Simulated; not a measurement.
# C2PtRb2, PBE: a self-consistent calculation at fixed positions

Program: an electronic-structure code (development build), plane waves with its own PAW datasets. The cell is strained, with displaced atoms. It was generated, and needn't be a real material.

## Input

Lengths are in Å, energies in eV and positions fractional. Keys for the starting density, mixing and convergence are left out.

```yaml
crystal:
  lattice:
    - [5.607377, -0.023106, -0.065435]
    - [-2.823699, 4.706228, 0.009318]
    - [-0.063677, -0.026293, 5.193859]
  atoms:
    - { symbol: C, position: [0.01628, 0.024297, 0.365049] }
    - { symbol: C, position: [0.008672, 0.011635, 0.612385] }
    - { symbol: Pt, position: [0.992467, 0.992634, 0.96968] }
    - { symbol: Rb, position: [0.329594, 0.655512, 0.310351] }
    - { symbol: Rb, position: [0.676313, 0.348876, 0.724389] }
kpoints:
  mp_grid: { grid: [4, 4, 4], shift: [0.5, 0.0, 0.0] }
magnetization:
  spin_polarized: false
scf:
  occupations: { method: fermi_dirac, width: 0.0553 }
  lower_state_search: "off"
hamiltonian:
  pseudopotentials: { kind: paw }
  xc: pbe
basis:
  ecutwfc: 420
```

## Result

- Free energy: -19559.6742 eV per cell, -3911.9348 eV per atom (its zero depends on the PAW datasets)
- Energy extrapolated to zero smearing: -19559.6742 eV per cell
- Valence electrons: 44
- k-points at the start of the run: 32
- Spin: not polarised

Electrons near each atom are the smooth valence density's integral over a sphere (radii in Å: C 1.06, Pt 1.40, Rb 1.40). The spheres may overlap, only waves up to 11 Å⁻¹ are summed, and the values aren't ionic charges.

| Atom | Electrons |
|---|---|
| C 1 | 4.22 |
| C 2 | 4.41 |
| Pt 3 | 17.33 |
| Rb 4 | 7.46 |
| Rb 5 | 7.47 |

Long-wave Fourier components of the smooth valence density, as its integral over the cell times exp(-iG·r), in electrons:

| h k l | d, Å | Re | Im |
|---|---|---|---|
| 0 0 1 | 5.193 | 6.57 | 2.91 |
| 1 -1 0 | 4.832 | 15.6 | 0.28 |
| 1 0 0 | 4.795 | 15.5 | 0.29 |
| 0 1 0 | 4.694 | 14.0 | 0.04 |
| 1 0 -1 | 3.569 | 18.5 | -0.31 |
| 1 -1 -1 | 3.565 | 0.90 | -2.99 |
| 1 -1 1 | 3.510 | 18.0 | 0.85 |
| 0 1 -1 | 3.500 | 2.20 | -1.69 |
| 1 0 1 | 3.478 | 0.78 | 3.85 |
| 0 1 1 | 3.465 | 17.2 | 1.91 |
| 2 -1 0 | 2.803 | 21.9 | 0.13 |
| 1 -2 0 | 2.743 | 21.1 | 0.22 |
| 1 1 0 | 2.723 | 20.9 | -0.09 |
| 0 0 2 | 2.596 | 3.18 | 4.85 |

This state isn't known to be the ground state.
